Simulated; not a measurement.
# CF4Ba2Zn2S2O2, r2SCAN: a self-consistent calculation at fixed positions

Program: an electronic-structure code (development build), plane waves with its own PAW datasets. The cell is a stack of two films. It was generated, and needn't be a real material.

## Input

Lengths are in Å, energies in eV and positions fractional. Keys for the starting density, mixing and convergence are left out.

```yaml
crystal:
  lattice:
    - [6.31017, -0.195941, -0.089196]
    - [-0.123148, 4.294674, 0.174603]
    - [-0.116403, 0.362555, 8.857142]
  atoms:
    - { symbol: C, position: [0.295483, 0.275283, 0.185239] }
    - { symbol: F, position: [0.791272, 0.718722, 0.098015] }
    - { symbol: F, position: [0.469289, 0.375646, 0.088122] }
    - { symbol: F, position: [0.294878, 0.924712, 0.184916] }
    - { symbol: F, position: [0.126143, 0.383369, 0.090444] }
    - { symbol: Ba, position: [0.111404, 0.724212, 0.381817] }
    - { symbol: Ba, position: [0.615622, 0.223573, 0.745086] }
    - { symbol: Zn, position: [0.112386, 0.722909, 0.756578] }
    - { symbol: Zn, position: [0.614993, 0.227364, 0.371316] }
    - { symbol: S, position: [0.116936, 0.226285, 0.636605] }
    - { symbol: S, position: [0.608857, 0.720827, 0.492201] }
    - { symbol: O, position: [0.365941, 0.720389, 0.880205] }
    - { symbol: O, position: [0.864035, 0.724457, 0.882829] }
kpoints:
  mp_grid: { grid: [3, 4, 2], shift: [0.5, 0.0, 0.5] }
magnetization:
  spin_polarized: false
scf:
  occupations: { method: fermi_dirac }
  lower_state_search: "off"
hamiltonian:
  pseudopotentials: { kind: paw }
  xc: r2scan
basis:
  ecutwfc: 500
```

## Result

- Free energy: -25017.6134 eV per cell, -1924.4318 eV per atom (its zero depends on the PAW datasets)
- Energy extrapolated to zero smearing: -25017.4945 eV per cell
- Valence electrons: 100
- k-points at the start of the run: 12
- Spin: not polarised

Electrons near each atom are the smooth valence density's integral over a sphere (radii in Å: C 1.06, F 0.96, Ba 1.40, Zn 1.40, S 1.32, O 0.95). The spheres may overlap, only waves up to 11 Å⁻¹ are summed, and the values aren't ionic charges.

| Atom | Electrons |
|---|---|
| C 1 | 4.44 |
| F 2 | 6.53 |
| F 3 | 6.77 |
| F 4 | 6.82 |
| F 5 | 6.78 |
| Ba 6 | 7.45 |
| Ba 7 | 7.34 |
| Zn 8 | 11.66 |
| Zn 9 | 10.95 |
| S 10 | 5.37 |
| S 11 | 5.34 |
| O 12 | 5.47 |
| O 13 | 5.40 |

Long-wave Fourier components of the smooth valence density, as its integral over the cell times exp(-iG·r), in electrons:

| h k l | d, Å | Re | Im |
|---|---|---|---|
| 0 0 1 | 8.833 | 7.15 | -2.93 |
| 1 0 0 | 6.301 | -2.91 | -9.08 |
| 1 0 -1 | 5.188 | 3.12 | -16.3 |
| 1 0 1 | 5.073 | 1.23 | 4.14 |
| 0 0 2 | 4.417 | -9.67 | -0.91 |
| 0 1 0 | 4.278 | -7.39 | 8.24 |
| 0 1 1 | 3.978 | -20.0 | 6.54 |
| 0 1 -1 | 3.735 | 4.73 | 8.68 |
| 1 0 -2 | 3.658 | 5.46 | 14.2 |
| 1 -1 0 | 3.639 | -7.07 | -17.5 |
| 1 0 2 | 3.577 | -14.2 | 6.29 |
| 1 -1 -1 | 3.466 | 13.7 | 6.15 |
| 1 1 0 | 3.448 | 1.22 | 17.7 |
| 1 -1 1 | 3.272 | 6.61 | -4.31 |

This state isn't known to be the ground state.
